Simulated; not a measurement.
# Li3Bi2, a composed functional: a self-consistent calculation at fixed positions

Program: an electronic-structure code (development build), plane waves with its own PAW datasets. The cell is a crystal's, with a point defect. It was generated, and needn't be a real material.

## Input

Lengths are in Å, energies in eV and positions fractional. Keys for the starting density, mixing and convergence are left out.

```yaml
crystal:
  lattice:
    - [2.310755, 4.021851, 0.009692]
    - [-2.342312, 4.04007, 0.010913]
    - [-0.001946, 0.018949, 7.384225]
  atoms:
    - { symbol: Li, position: [0.383912, 0.33562, 0.660338] }
    - { symbol: Li, position: [0.604315, 0.716147, 0.361703] }
    - { symbol: Li, position: [0.051351, 0.943279, 0.456611] }
    - { symbol: Bi, position: [0.382573, 0.347041, 0.247824] }
    - { symbol: Bi, position: [0.645679, 0.707439, 0.753593] }
kpoints:
  mp_grid: { grid: [3, 3, 1], shift: [0, 0, 0] }
magnetization:
  spin_polarized: false
scf:
  occupations: { method: gaussian, width: 0.1113 }
hamiltonian:
  pseudopotentials: { kind: paw }
  xc: { exchange: pbe, correlation: pbe, exx: { coeff: 0.358 } }
basis:
  ecutwfc: 420
```

## Result

The hybrid ran on the mesh above. Its free energy and density were then corrected to a 5×5×3 mesh, by adding the change that a PBE run showed between the two meshes.

- Free energy: -25409.3214 eV per cell, -5081.8643 eV per atom (its zero depends on the PAW datasets)
- Valence electrons: 39
- k-points at the start of the run: 5
- Spin: not polarised

Electrons near each atom are the smooth valence density's integral over a sphere (radii in Å: Li 1.40, Bi 1.40). The spheres may overlap, only waves up to 11 Å⁻¹ are summed, and the values aren't ionic charges.

| Atom | Electrons |
|---|---|
| Li 1 | 2.77 |
| Li 2 | 2.86 |
| Li 3 | 2.58 |
| Bi 4 | 12.80 |
| Bi 5 | 12.77 |

Long-wave Fourier components of the smooth valence density, as its integral over the cell times exp(-iG·r), in electrons:

| h k l | d, Å | Re | Im |
|---|---|---|---|
| 0 0 1 | 7.384 | -5.21 | -0.51 |
| 0 1 0 | 4.044 | -8.04 | 2.47 |
| 1 1 0 | 4.031 | -6.57 | 2.20 |
| 1 0 0 | 4.016 | -15.0 | 0.41 |
| 0 0 2 | 3.692 | -18.8 | 1.41 |
| 0 1 1 | 3.551 | -14.3 | 0.85 |
| 1 1 1 | 3.546 | 12.2 | -4.59 |
| 0 1 -1 | 3.542 | 12.2 | -2.75 |
| 1 0 1 | 3.531 | -11.7 | 1.28 |
| 1 1 -1 | 3.530 | -14.6 | 4.54 |
| 1 0 -1 | 3.525 | 11.5 | -0.04 |
| 0 1 2 | 2.731 | 3.91 | 1.14 |
| 1 1 2 | 2.730 | 10.3 | -1.46 |
| 0 1 -2 | 2.723 | 11.5 | -1.38 |

This state isn't known to be the ground state.
